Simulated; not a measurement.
# V2Cl6, a composed functional: a self-consistent calculation at fixed positions

Program: an electronic-structure code (development build), plane waves with its own PAW datasets. The cell is a known structure type with other elements put in, at an estimated volume. It was generated, and needn't be a real material.

## Input

Lengths are in Å, energies in eV and positions fractional. Keys for the starting density, mixing and convergence are left out.

```yaml
crystal:
  lattice:
    - [3.529027, 6.112454, 0.0]
    - [-3.529027, 6.112454, 0.0]
    - [0.0, 0.0, 4.005527]
  atoms:
    - { symbol: V, position: [0.3333, 0.3334, 0.25] }
    - { symbol: V, position: [0.6666, 0.6667, 0.75] }
    - { symbol: Cl, position: [0.3882, 0.9136, 0.25] }
    - { symbol: Cl, position: [0.0864, 0.3018, 0.75] }
    - { symbol: Cl, position: [0.6982, 0.3882, 0.25] }
    - { symbol: Cl, position: [0.6118, 0.0864, 0.75] }
    - { symbol: Cl, position: [0.9136, 0.6982, 0.25] }
    - { symbol: Cl, position: [0.3018, 0.6118, 0.75] }
kpoints:
  mp_grid: { grid: [3, 3, 5], shift: [0.0, 0.0, 0.0] }
magnetization:
  spin_polarized: false
scf:
  occupations: { method: fermi_dirac }
  lower_state_search: "off"
hamiltonian:
  pseudopotentials: { kind: paw }
  xc: { exchange: r2scan, correlation: pbesol }
basis:
  ecutwfc: 500
```

## Result

- Free energy: -12366.4311 eV per cell, -1545.8039 eV per atom (its zero depends on the PAW datasets)
- Energy extrapolated to zero smearing: -12366.2345 eV per cell
- Valence electrons: 68
- k-points at the start of the run: 15
- Spin: not polarised

Electrons near each atom are the smooth valence density's integral over a sphere (radii in Å: V 1.40, Cl 1.28). The spheres may overlap, only waves up to 11 Å⁻¹ are summed, and the values aren't ionic charges.

| Atom | Electrons |
|---|---|
| V 1 | 11.39 |
| V 2 | 11.39 |
| Cl 3 | 6.19 |
| Cl 4 | 6.19 |
| Cl 5 | 6.19 |
| Cl 6 | 6.19 |
| Cl 7 | 6.19 |
| Cl 8 | 6.19 |

Long-wave Fourier components of the smooth valence density, as the integral over the cell of the density times exp(-iG·r), in electrons:

| h k l | d, Å | Re | Im |
|---|---|---|---|
| 0 1 0 | 6.112 | -13.8 | 0.00 |
| 1 0 0 | 6.112 | -13.8 | 0.00 |
| 1 1 0 | 6.112 | -13.8 | 0.00 |
| 1 -1 0 | 3.529 | 8.45 | 0.01 |
| 1 2 0 | 3.529 | 8.45 | -0.01 |
| 2 1 0 | 3.529 | 8.45 | 0.01 |
| 0 1 1 | 3.350 | -8.49 | 0.01 |
| 0 1 -1 | 3.350 | 8.49 | -0.01 |
| 1 0 1 | 3.350 | -8.49 | 0.00 |
| 1 0 -1 | 3.350 | 8.49 | 0.00 |
| 1 1 1 | 3.350 | 8.49 | 0.00 |
| 1 1 -1 | 3.350 | -8.49 | 0.00 |
| 0 2 0 | 3.056 | -9.30 | 0.01 |
| 2 0 0 | 3.056 | -9.30 | -0.01 |

This state isn't known to be the ground state.
